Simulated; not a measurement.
# Sr3Ce, r2SCAN: a self-consistent calculation at fixed positions

Program: an electronic-structure code (development build), plane waves with its own PAW datasets. The cell is a known structure type with other elements put in, then strained and with its atoms displaced. It was generated, and needn't be a real material.

## Input

Lengths are in Å, energies in eV and positions fractional. Keys for the starting density, mixing and convergence are left out.

```yaml
crystal:
  lattice:
    - [4.872199, 0.00687, -0.003012]
    - [0.00687, 4.870021, 0.003875]
    - [-0.003012, 0.003875, 4.878273]
  atoms:
    - { symbol: Sr, position: [0.994193, 0.529185, 0.541693] }
    - { symbol: Sr, position: [0.49856, 0.008947, 0.518993] }
    - { symbol: Sr, position: [0.481047, 0.502857, 0.028351] }
    - { symbol: Ce, position: [0.001824, 0.008449, 0.972882] }
kpoints:
  mp_grid: { grid: [4, 4, 4], shift: [0.5, 0.5, 0.5] }
magnetization:
  spin_polarized: false
scf:
  occupations: { method: fermi_dirac }
  lower_state_search: "off"
hamiltonian:
  pseudopotentials: { kind: paw }
  xc: r2scan
basis:
  ecutwfc: 500
```

## Result

- Free energy: -17250.7781 eV per cell, -4312.6945 eV per atom (its zero depends on the PAW datasets)
- Energy extrapolated to zero smearing: -17250.6413 eV per cell
- Valence electrons: 42
- k-points at the start of the run: 32
- Spin: not polarised

Electrons near each atom are the smooth valence density's integral over a sphere (radii in Å: Sr 1.40, Ce 1.40). The spheres may overlap, only waves up to 11 Å⁻¹ are summed, and the values aren't ionic charges.

| Atom | Electrons |
|---|---|
| Sr 1 | 8.29 |
| Sr 2 | 8.28 |
| Sr 3 | 8.27 |
| Ce 4 | 9.54 |

Long-wave Fourier components of the smooth valence density, as its integral over the cell times exp(-iG·r), in electrons:

| h k l | d, Å | Re | Im |
|---|---|---|---|
| 0 0 1 | 4.878 | 1.06 | 2.85 |
| 1 0 0 | 4.872 | 1.05 | -0.74 |
| 0 1 0 | 4.870 | 1.10 | 0.60 |
| 1 0 -1 | 3.449 | 0.54 | -3.40 |
| 0 1 1 | 3.449 | -0.17 | 0.36 |
| 1 1 0 | 3.449 | 0.25 | 1.19 |
| 1 0 1 | 3.445 | 0.25 | 1.78 |
| 0 1 -1 | 3.444 | 0.16 | -1.97 |
| 1 -1 0 | 3.439 | 0.31 | -0.55 |
| 1 1 1 | 2.817 | 16.2 | -2.23 |
| 1 1 -1 | 2.816 | 16.3 | 0.97 |
| 1 -1 -1 | 2.814 | 15.8 | 3.45 |
| 1 -1 1 | 2.808 | 16.4 | 0.29 |
| 0 0 2 | 2.439 | 12.4 | -2.68 |

This state isn't known to be the ground state.
